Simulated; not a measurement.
# Li3Br4, r2SCAN: a self-consistent calculation at fixed positions

Program: an electronic-structure code (development build), plane waves with its own PAW datasets. The cell is a crystal's, with a point defect. It was generated, and needn't be a real material.

## Input

Lengths are in Å, energies in eV and positions fractional. Keys for the starting density, mixing and convergence are left out.

```yaml
crystal:
  lattice:
    - [-2.792384, 2.874021, 5.527424]
    - [2.843381, -2.562948, 5.397387]
    - [2.902784, 2.803387, 0.090518]
  atoms:
    - { symbol: Li, position: [0.994412, 0.002857, 0.005708] }
    - { symbol: Li, position: [0.990556, 0.509063, 0.456142] }
    - { symbol: Li, position: [0.491768, 0.515234, 0.006777] }
    - { symbol: Br, position: [0.242649, 0.223039, 0.966688] }
    - { symbol: Br, position: [0.254003, 0.778397, 0.499587] }
    - { symbol: Br, position: [0.750041, 0.25396, 0.471848] }
    - { symbol: Br, position: [0.725385, 0.759588, 0.968067] }
kpoints:
  mp_grid: { grid: [3, 3, 5], shift: [0.5, 0.5, 0.5] }
magnetization:
  spin_polarized: false
scf:
  occupations: { method: fermi_dirac, width: 0.1435 }
  lower_state_search: "off"
hamiltonian:
  pseudopotentials: { kind: paw }
  xc: r2scan
total_charge: 2
basis:
  ecutwfc: 500
```

## Result

- Free energy: -11797.3172 eV per cell, -1685.3310 eV per atom (its zero depends on the PAW datasets)
- Energy extrapolated to zero smearing: -11796.9771 eV per cell
- Valence electrons: 35
- k-points at the start of the run: 23
- Spin: not polarised

Electrons near each atom are the smooth valence density's integral over a sphere (radii in Å: Li 1.40, Br 1.40). The spheres may overlap, only waves up to 11 Å⁻¹ are summed, and the values aren't ionic charges.

| Atom | Electrons |
|---|---|
| Li 1 | 2.45 |
| Li 2 | 2.33 |
| Li 3 | 2.38 |
| Br 4 | 5.70 |
| Br 5 | 5.77 |
| Br 6 | 5.78 |
| Br 7 | 5.73 |

Long-wave Fourier components of the smooth valence density, as its integral over the cell times exp(-iG·r), in electrons:

| h k l | d, Å | Re | Im |
|---|---|---|---|
| 1 0 0 | 6.465 | 1.68 | 0.08 |
| 0 1 0 | 6.256 | -0.22 | 0.30 |
| 1 1 0 | 5.456 | 2.40 | -2.95 |
| 0 0 1 | 4.030 | 1.97 | 0.21 |
| 1 -1 0 | 3.911 | 1.92 | -0.19 |
| 0 1 1 | 3.478 | 1.51 | 0.80 |
| 1 0 -1 | 3.424 | -2.74 | 0.45 |
| 1 0 1 | 3.416 | -1.36 | -0.68 |
| 2 1 0 | 3.343 | -2.52 | -0.01 |
| 1 1 1 | 3.316 | -6.99 | -1.85 |
| 0 1 -1 | 3.304 | 2.54 | -0.57 |
| 1 2 0 | 3.255 | 1.79 | -0.25 |
| 2 0 0 | 3.232 | -6.85 | -0.57 |
| 1 1 -1 | 3.171 | -6.64 | 1.12 |

This state isn't known to be the ground state.
